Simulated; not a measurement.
# Ba3P2O8, PBE: a self-consistent calculation at fixed positions

Program: an electronic-structure code (development build), plane waves with its own PAW datasets. The cell is strained, with displaced atoms. It was generated, and needn't be a real material.

## Input

Lengths are in Å, energies in eV and positions fractional. Keys for the starting density, mixing and convergence are left out.

```yaml
crystal:
  lattice:
    - [5.885574, 0.076897, 0.117435]
    - [-2.876192, 4.626952, -0.042968]
    - [-2.77393, 1.539397, 7.153237]
  atoms:
    - { symbol: Ba, position: [0.020811, 0.02225, 0.004846] }
    - { symbol: Ba, position: [0.210056, 0.806997, 0.624014] }
    - { symbol: Ba, position: [0.798795, 0.213658, 0.346201] }
    - { symbol: P, position: [0.401907, 0.580265, 0.216458] }
    - { symbol: P, position: [0.62422, 0.412248, 0.786439] }
    - { symbol: O, position: [0.339975, 0.675157, 0.993513] }
    - { symbol: O, position: [0.674856, 0.346933, 0.977548] }
    - { symbol: O, position: [0.270882, 0.695871, 0.31619] }
    - { symbol: O, position: [0.296882, 0.240797, 0.323773] }
    - { symbol: O, position: [0.704206, 0.734144, 0.265466] }
    - { symbol: O, position: [0.712602, 0.280872, 0.702319] }
    - { symbol: O, position: [0.270057, 0.287821, 0.709132] }
    - { symbol: O, position: [0.727044, 0.744935, 0.677517] }
kpoints:
  mp_grid: { grid: [4, 4, 3], shift: [0.0, 0.5, 0.0] }
magnetization:
  spin_polarized: false
scf:
  occupations: { method: fermi_dirac }
  lower_state_search: "off"
hamiltonian:
  pseudopotentials: { kind: paw }
  xc: pbe
basis:
  ecutwfc: 420
```

## Result

- Free energy: -23914.2591 eV per cell, -1839.5584 eV per atom (its zero depends on the PAW datasets)
- Energy extrapolated to zero smearing: -23914.2591 eV per cell
- Valence electrons: 88
- k-points at the start of the run: 24
- Spin: not polarised

Electrons near each atom are the smooth valence density's integral over a sphere (radii in Å: Ba 1.40, P 1.39, O 0.95). The spheres may overlap, only waves up to 11 Å⁻¹ are summed, and the values aren't ionic charges.

| Atom | Electrons |
|---|---|
| Ba 1 | 7.35 |
| Ba 2 | 7.38 |
| Ba 3 | 7.37 |
| P 4 | 8.76 |
| P 5 | 10.06 |
| O 6 | 5.78 |
| O 7 | 6.07 |
| O 8 | 5.75 |
| O 9 | 5.81 |
| O 10 | 5.95 |
| O 11 | 5.97 |
| O 12 | 5.70 |
| O 13 | 5.83 |

Long-wave Fourier components of the smooth valence density, as the integral over the cell of the density times exp(-iG·r), in electrons:

| h k l | d, Å | Re | Im |
|---|---|---|---|
| 0 0 1 | 7.202 | -0.28 | 0.09 |
| 1 0 0 | 4.946 | -7.08 | -0.48 |
| 1 -1 -1 | 4.761 | -8.97 | 1.01 |
| 0 1 0 | 4.554 | -5.73 | -0.83 |
| 1 -1 0 | 4.526 | 4.12 | -0.06 |
| 1 0 -1 | 4.501 | 4.03 | 1.62 |
| 0 1 1 | 4.291 | 3.62 | -1.49 |
| 1 0 1 | 3.755 | -5.43 | 2.01 |
| 0 0 2 | 3.601 | -14.0 | 0.66 |
| 1 -1 -2 | 3.581 | -5.27 | 2.49 |
| 0 1 -1 | 3.520 | -7.40 | 0.28 |
| 1 -1 1 | 3.296 | 10.6 | -0.04 |
| 1 0 -2 | 3.220 | 4.51 | -1.90 |
| 0 1 2 | 3.179 | 11.5 | -0.09 |

This state isn't known to be the ground state.
